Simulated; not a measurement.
# Cd2Au2S4Cs2, PBEsol: a self-consistent calculation at fixed positions

Program: an electronic-structure code (development build), plane waves with its own PAW datasets. The cell is strained, with displaced atoms. It was generated, and needn't be a real material.

## Input

Lengths are in Å, energies in eV and positions fractional. Keys for the starting density, mixing and convergence are left out.

```yaml
crystal:
  lattice:
    - [6.595287, -0.226951, 0.045863]
    - [3.539907, -7.303682, -0.004476]
    - [-0.042056, -0.023544, -5.898553]
  atoms:
    - { symbol: Cd, position: [0.770266, 0.004207, 0.455206] }
    - { symbol: Cd, position: [0.198486, 0.027013, 0.546906] }
    - { symbol: Au, position: [0.478068, 0.979894, 0.005994] }
    - { symbol: Au, position: [0.987586, 0.976445, 0.989491] }
    - { symbol: S, position: [0.56395, 0.80406, 0.733971] }
    - { symbol: S, position: [0.897096, 0.197411, 0.704854] }
    - { symbol: S, position: [0.436818, 0.226258, 0.290897] }
    - { symbol: S, position: [0.168762, 0.754645, 0.295127] }
    - { symbol: Cs, position: [0.312041, 0.496012, 0.76192] }
    - { symbol: Cs, position: [0.712899, 0.503668, 0.289433] }
kpoints:
  mp_grid: { grid: [3, 3, 3], shift: [0.5, 0.5, 0.0] }
magnetization:
  spin_polarized: false
scf:
  occupations: { method: fermi_dirac }
  lower_state_search: "off"
hamiltonian:
  pseudopotentials: { kind: paw }
  xc: pbesol
basis:
  ecutwfc: 420
```

## Result

- Free energy: -57097.6577 eV per cell, -5709.7658 eV per atom (its zero depends on the PAW datasets)
- Energy extrapolated to zero smearing: -57097.6577 eV per cell
- Valence electrons: 120
- k-points at the start of the run: 14
- Spin: not polarised

Electrons near each atom are the smooth valence density's integral over a sphere (radii in Å: Cd 1.40, Au 1.40, S 1.32, Cs 1.40). The spheres may overlap, only waves up to 11 Å⁻¹ are summed, and the values aren't ionic charges.

| Atom | Electrons |
|---|---|
| Cd 1 | 18.84 |
| Cd 2 | 19.11 |
| Au 3 | 18.10 |
| Au 4 | 17.89 |
| S 5 | 5.70 |
| S 6 | 5.77 |
| S 7 | 5.34 |
| S 8 | 5.29 |
| Cs 9 | 6.69 |
| Cs 10 | 6.69 |

Long-wave Fourier components of the smooth valence density, as its integral over the cell times exp(-iG·r), in electrons:

| h k l | d, Å | Re | Im |
|---|---|---|---|
| 0 1 0 | 7.177 | 60.9 | 1.21 |
| 1 1 0 | 6.145 | 12.0 | -0.73 |
| 0 0 1 | 5.898 | -6.42 | 0.97 |
| 1 0 0 | 5.835 | 1.19 | -1.23 |
| 0 1 1 | 4.576 | -0.31 | 10.3 |
| 0 1 -1 | 4.538 | -1.76 | 5.37 |
| 1 1 -1 | 4.276 | -15.5 | -0.91 |
| 1 1 1 | 4.234 | 3.78 | 1.80 |
| 1 0 -1 | 4.182 | -15.8 | -5.33 |
| 1 0 1 | 4.115 | 2.29 | 0.18 |
| 1 2 0 | 4.002 | 2.35 | -1.47 |
| 1 -1 0 | 3.751 | 8.45 | 2.07 |
| 0 2 0 | 3.589 | 50.6 | 0.76 |
| 1 2 -1 | 3.314 | -26.6 | -0.85 |

This state isn't known to be the ground state.
